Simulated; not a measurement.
# La4F4Te4, r2SCAN: a self-consistent calculation at fixed positions

Program: an electronic-structure code (development build), plane waves with its own PAW datasets. The cell is a known structure type with other elements put in, at an estimated volume, with no exact symmetry. It was generated, and needn't be a real material.

## Input

Lengths are in Å, energies in eV and positions fractional. Keys for the starting density, mixing and convergence are left out.

```yaml
crystal:
  lattice:
    - [7.42865484, 0.04765068, -0.04240829]
    - [0.02537254, 3.92092892, 0.04672026]
    - [-0.05573936, 0.11532447, 9.74820017]
  atoms:
    - { symbol: La, position: [0.224055, 0.248712, 0.342228] }
    - { symbol: La, position: [0.274501, 0.758137, 0.848364] }
    - { symbol: La, position: [0.723837, 0.245394, 0.156057] }
    - { symbol: La, position: [0.781806, 0.758668, 0.65247] }
    - { symbol: F, position: [0.088526, 0.242978, 0.037542] }
    - { symbol: F, position: [0.408359, 0.752743, 0.535969] }
    - { symbol: F, position: [0.585789, 0.24778, 0.461064] }
    - { symbol: F, position: [0.910829, 0.750163, 0.965082] }
    - { symbol: Te, position: [0.090538, 0.254917, 0.651612] }
    - { symbol: Te, position: [0.401189, 0.747488, 0.151448] }
    - { symbol: Te, position: [0.598349, 0.235921, 0.854244] }
    - { symbol: Te, position: [0.915458, 0.778883, 0.348119] }
kpoints:
  mp_grid: { grid: [3, 5, 2], shift: [0.0, 0.5, 0.0] }
magnetization:
  spin_polarized: false
scf:
  occupations: { method: fermi_dirac, width: 0.0817 }
  lower_state_search: "off"
hamiltonian:
  pseudopotentials: { kind: paw }
  xc: r2scan
basis:
  ecutwfc: 500
```

## Result

- Free energy: -56293.3096 eV per cell, -4691.1091 eV per atom (its zero depends on the PAW datasets)
- Energy extrapolated to zero smearing: -56293.3095 eV per cell
- Valence electrons: 136
- k-points at the start of the run: 16
- Spin: not polarised

Electrons near each atom are the smooth valence density's integral over a sphere (radii in Å: La 1.40, F 0.96, Te 1.40). The spheres may overlap, only waves up to 11 Å⁻¹ are summed, and the values aren't ionic charges.

| Atom | Electrons |
|---|---|
| La 1 | 8.18 |
| La 2 | 8.15 |
| La 3 | 8.16 |
| La 4 | 8.16 |
| F 5 | 6.65 |
| F 6 | 6.65 |
| F 7 | 6.65 |
| F 8 | 6.65 |
| Te 9 | 14.41 |
| Te 10 | 14.41 |
| Te 11 | 14.38 |
| Te 12 | 14.43 |

Long-wave Fourier components of the smooth valence density, as its integral over the cell times exp(-iG·r), in electrons:

| h k l | d, Å | Re | Im |
|---|---|---|---|
| 0 0 1 | 9.746 | 0.63 | -0.91 |
| 1 0 0 | 7.428 | 1.47 | -0.77 |
| 1 0 -1 | 5.941 | -6.65 | 0.04 |
| 1 0 1 | 5.875 | -8.76 | 0.70 |
| 0 0 2 | 4.873 | -2.76 | 0.26 |
| 1 0 -2 | 4.096 | 7.72 | 1.10 |
| 1 0 2 | 4.053 | -9.97 | -0.10 |
| 0 1 0 | 3.920 | 3.86 | -0.15 |
| 2 0 0 | 3.714 | 8.14 | 0.14 |
| 0 1 1 | 3.667 | 12.3 | -0.96 |
| 0 1 -1 | 3.607 | -13.0 | 0.55 |
| 1 1 0 | 3.486 | 2.20 | 2.15 |
| 2 0 -1 | 3.484 | -22.8 | 0.06 |
| 2 0 1 | 3.457 | 19.5 | -1.02 |

This state isn't known to be the ground state.
